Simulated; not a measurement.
# Mn2F4, r2SCAN: a self-consistent calculation at fixed positions

Program: an electronic-structure code (development build), plane waves with its own PAW datasets. The cell is strained, with displaced atoms. It was generated, and needn't be a real material.

## Input

Lengths are in Å, energies in eV and positions fractional. Keys for the starting density, mixing and convergence are left out.

```yaml
crystal:
  lattice:
    - [4.893437, 0.04838, 0.042465]
    - [0.04838, 4.869066, 0.076973]
    - [0.028846, 0.052286, 3.227731]
  atoms:
    - { symbol: Mn, position: [0.998775, 0.011485, 0.003144] }
    - { symbol: Mn, position: [0.51291, 0.489983, 0.482267] }
    - { symbol: F, position: [0.285607, 0.299726, 0.992081] }
    - { symbol: F, position: [0.188197, 0.814345, 0.511277] }
    - { symbol: F, position: [0.699216, 0.702608, 0.00133] }
    - { symbol: F, position: [0.810457, 0.1731, 0.49556] }
kpoints:
  mp_grid: { grid: [4, 4, 6], shift: [0.0, 0.0, 0.5] }
magnetization:
  spin_polarized: false
scf:
  occupations: { method: fermi_dirac }
  lower_state_search: "off"
hamiltonian:
  pseudopotentials: { kind: paw }
  xc: r2scan
basis:
  ecutwfc: 500
```

## Result

- Free energy: -11045.1448 eV per cell, -1840.8575 eV per atom (its zero depends on the PAW datasets)
- Energy extrapolated to zero smearing: -11044.9550 eV per cell
- Valence electrons: 58
- k-points at the start of the run: 48
- Spin: not polarised

Electrons near each atom are the smooth valence density's integral over a sphere (radii in Å: Mn 1.40, F 0.96). The spheres may overlap, only waves up to 11 Å⁻¹ are summed, and the values aren't ionic charges.

| Atom | Electrons |
|---|---|
| Mn 1 | 14.48 |
| Mn 2 | 14.09 |
| F 3 | 6.72 |
| F 4 | 6.72 |
| F 5 | 6.71 |
| F 6 | 6.75 |

Long-wave Fourier components of the smooth valence density, as its integral over the cell times exp(-iG·r), in electrons:

| h k l | d, Å | Re | Im |
|---|---|---|---|
| 1 0 0 | 4.892 | 1.41 | 0.96 |
| 0 1 0 | 4.867 | 1.64 | -1.43 |
| 1 1 0 | 3.484 | 24.1 | -0.82 |
| 1 -1 0 | 3.417 | 25.6 | 0.19 |
| 0 0 1 | 3.226 | 0.07 | -0.93 |
| 0 1 1 | 2.729 | 11.6 | 0.67 |
| 1 0 1 | 2.715 | 13.6 | 0.07 |
| 1 0 -1 | 2.672 | 11.7 | -1.78 |
| 0 1 -1 | 2.651 | 11.9 | -1.12 |
| 2 0 0 | 2.446 | 2.96 | -2.18 |
| 0 2 0 | 2.433 | 4.08 | -0.53 |
| 1 1 1 | 2.409 | -17.5 | -2.31 |
| 1 -1 -1 | 2.358 | 15.5 | 3.38 |
| 1 -1 1 | 2.334 | 15.7 | 1.14 |

This state isn't known to be the ground state.
